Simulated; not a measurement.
# Eu2F4, PBE: a self-consistent calculation at fixed positions

Program: an electronic-structure code (development build), plane waves with its own PAW datasets. The cell is a known structure type with other elements put in, at an estimated volume. It was generated, and needn't be a real material.

## Input

Lengths are in Å, energies in eV and positions fractional. Keys for the starting density, mixing and convergence are left out.

```yaml
crystal:
  lattice:
    - [3.04759544, 3.04759544, 0.0]
    - [-3.04759544, 3.04759544, 0.0]
    - [0.0, 0.0, 6.09519088]
  atoms:
    - { symbol: Eu, position: [0.0, 0.0, 0.0], spin: 7.0 }
    - { symbol: Eu, position: [0.5, 0.5, 0.5], spin: 7.0 }
    - { symbol: F, position: [0.5, 0.0, 0.25] }
    - { symbol: F, position: [0.0, 0.5, 0.75] }
    - { symbol: F, position: [0.5, 0.0, 0.75] }
    - { symbol: F, position: [0.0, 0.5, 0.25] }
kpoints:
  mp_grid: { grid: [4, 4, 3], shift: [0.0, 0.0, 0.5] }
magnetization:
  spin_polarized: true
scf:
  occupations: { method: gaussian, width: 0.0164 }
hamiltonian:
  pseudopotentials: { kind: paw }
  xc: pbe
basis:
  ecutwfc: 420
```

## Result

- Free energy: -20777.6716 eV per cell, -3462.9453 eV per atom (its zero depends on the PAW datasets)
- Energy extrapolated to zero smearing: -20777.6713 eV per cell
- Valence electrons: 62
- k-points at the start of the run: 12
- Spin: collinear
- Total spin moment of the cell: about 14.0 μB

Electrons near each atom are the smooth valence density's integral over a sphere (radii in Å: Eu 1.40, F 0.96). The spheres may overlap, only waves up to 11 Å⁻¹ are summed, and the values aren't ionic charges. The spin moments are the program's own, from other spheres that don't overlap.

| Atom | Electrons | Spin moment, μB |
|---|---|---|
| Eu 1 | 14.76 | 6.80 |
| Eu 2 | 14.76 | 6.80 |
| F 3 | 6.69 | 0.00 |
| F 4 | 6.69 | 0.00 |
| F 5 | 6.69 | 0.00 |
| F 6 | 6.69 | 0.00 |

Long-wave Fourier components of the smooth valence density, as its integral over the cell times exp(-iG·r), in electrons:

| h k l | d, Å | Re | Im |
|---|---|---|---|
| 0 1 1 | 3.519 | 22.3 | 0.00 |
| 0 1 -1 | 3.519 | 22.3 | 0.00 |
| 1 0 1 | 3.519 | 22.3 | 0.00 |
| 1 0 -1 | 3.519 | 22.3 | 0.00 |
| 0 0 2 | 3.048 | -2.45 | 0.00 |
| 1 1 0 | 3.048 | -2.45 | 0.00 |
| 1 -1 0 | 3.048 | -2.45 | 0.00 |
| 0 2 0 | 2.155 | 31.0 | 0.00 |
| 1 1 2 | 2.155 | 31.0 | 0.00 |
| 1 1 -2 | 2.155 | 31.0 | 0.00 |
| 1 -1 2 | 2.155 | 31.0 | 0.00 |
| 1 -1 -2 | 2.155 | 31.0 | 0.00 |
| 2 0 0 | 2.155 | 31.0 | 0.00 |
| 0 1 3 | 1.838 | 10.5 | 0.00 |

This state isn't known to be the ground state.
